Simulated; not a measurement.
# NiV2B2Li4H4Rh, r2SCAN: a self-consistent calculation at fixed positions

Program: an electronic-structure code (development build), plane waves with its own PAW datasets. The cell is a stack of two films. It was generated, and needn't be a real material.

## Input

Lengths are in Å, energies in eV and positions fractional. Keys for the starting density, mixing and convergence are left out.

```yaml
crystal:
  lattice:
    - [4.631735, -0.050348, 0.038343]
    - [1.434786, -3.256663, 0.049381]
    - [0.071599, -0.099019, 8.301285]
  atoms:
    - { symbol: Ni, position: [0.978754, 0.35689, 0.181329] }
    - { symbol: V, position: [0.577329, 0.076055, 0.069582] }
    - { symbol: V, position: [0.413836, 0.637375, 0.275387] }
    - { symbol: B, position: [0.8297, 0.923352, 0.282285] }
    - { symbol: B, position: [0.173753, 0.781303, 0.069455] }
    - { symbol: Li, position: [0.395635, 0.238249, 0.432593] }
    - { symbol: Li, position: [0.593339, 0.163872, 0.803039] }
    - { symbol: Li, position: [0.995384, 0.455344, 0.940196] }
    - { symbol: Li, position: [0.808834, 0.555813, 0.587723] }
    - { symbol: H, position: [0.986539, 0.960507, 0.90546] }
    - { symbol: H, position: [0.8433, 0.022105, 0.546083] }
    - { symbol: H, position: [0.408436, 0.755322, 0.474678] }
    - { symbol: H, position: [0.541797, 0.722054, 0.822142] }
    - { symbol: Rh, position: [0.186209, 0.884874, 0.680035] }
kpoints:
  mp_grid: { grid: [4, 6, 2], shift: [0.0, 0.5, 0.0] }
magnetization:
  spin_polarized: false
scf:
  occupations: { method: fermi_dirac }
  lower_state_search: "off"
hamiltonian:
  pseudopotentials: { kind: paw }
  xc: r2scan
basis:
  ecutwfc: 500
```

## Result

- Free energy: -19289.7841 eV per cell, -1377.8417 eV per atom (its zero depends on the PAW datasets)
- Energy extrapolated to zero smearing: -19289.6865 eV per cell
- Valence electrons: 83
- k-points at the start of the run: 24
- Spin: not polarised

Electrons near each atom are the smooth valence density's integral over a sphere (radii in Å: Ni 1.38, V 1.40, B 1.15, Li 1.40, H 0.66, Rh 1.40). The spheres may overlap, only waves up to 11 Å⁻¹ are summed, and the values aren't ionic charges.

| Atom | Electrons |
|---|---|
| Ni 1 | 18.37 |
| V 2 | 12.48 |
| V 3 | 12.73 |
| B 4 | 2.84 |
| B 5 | 2.95 |
| Li 6 | 3.80 |
| Li 7 | 3.29 |
| Li 8 | 3.84 |
| Li 9 | 3.16 |
| H 10 | 0.67 |
| H 11 | 0.66 |
| H 12 | 0.74 |
| H 13 | 0.66 |
| Rh 14 | 16.26 |

Long-wave Fourier components of the smooth valence density, as its integral over the cell times exp(-iG·r), in electrons:

| h k l | d, Å | Re | Im |
|---|---|---|---|
| 0 0 1 | 8.299 | 9.37 | -16.8 |
| 1 0 0 | 4.218 | 3.96 | -8.24 |
| 0 0 2 | 4.149 | -18.7 | -23.7 |
| 1 0 1 | 3.769 | 8.15 | 10.5 |
| 1 0 -1 | 3.752 | -5.95 | 6.85 |
| 1 1 0 | 3.314 | 5.02 | -10.0 |
| 0 1 0 | 3.240 | 2.11 | -0.67 |
| 1 1 1 | 3.109 | -16.0 | 12.4 |
| 1 1 -1 | 3.048 | -6.70 | -4.65 |
| 0 1 1 | 3.042 | -10.1 | 4.77 |
| 0 1 -1 | 2.995 | 10.5 | -26.4 |
| 1 0 2 | 2.967 | -8.35 | -2.80 |
| 1 0 -2 | 2.949 | -5.81 | 20.8 |
| 0 0 3 | 2.766 | 0.73 | 1.56 |

This state isn't known to be the ground state.
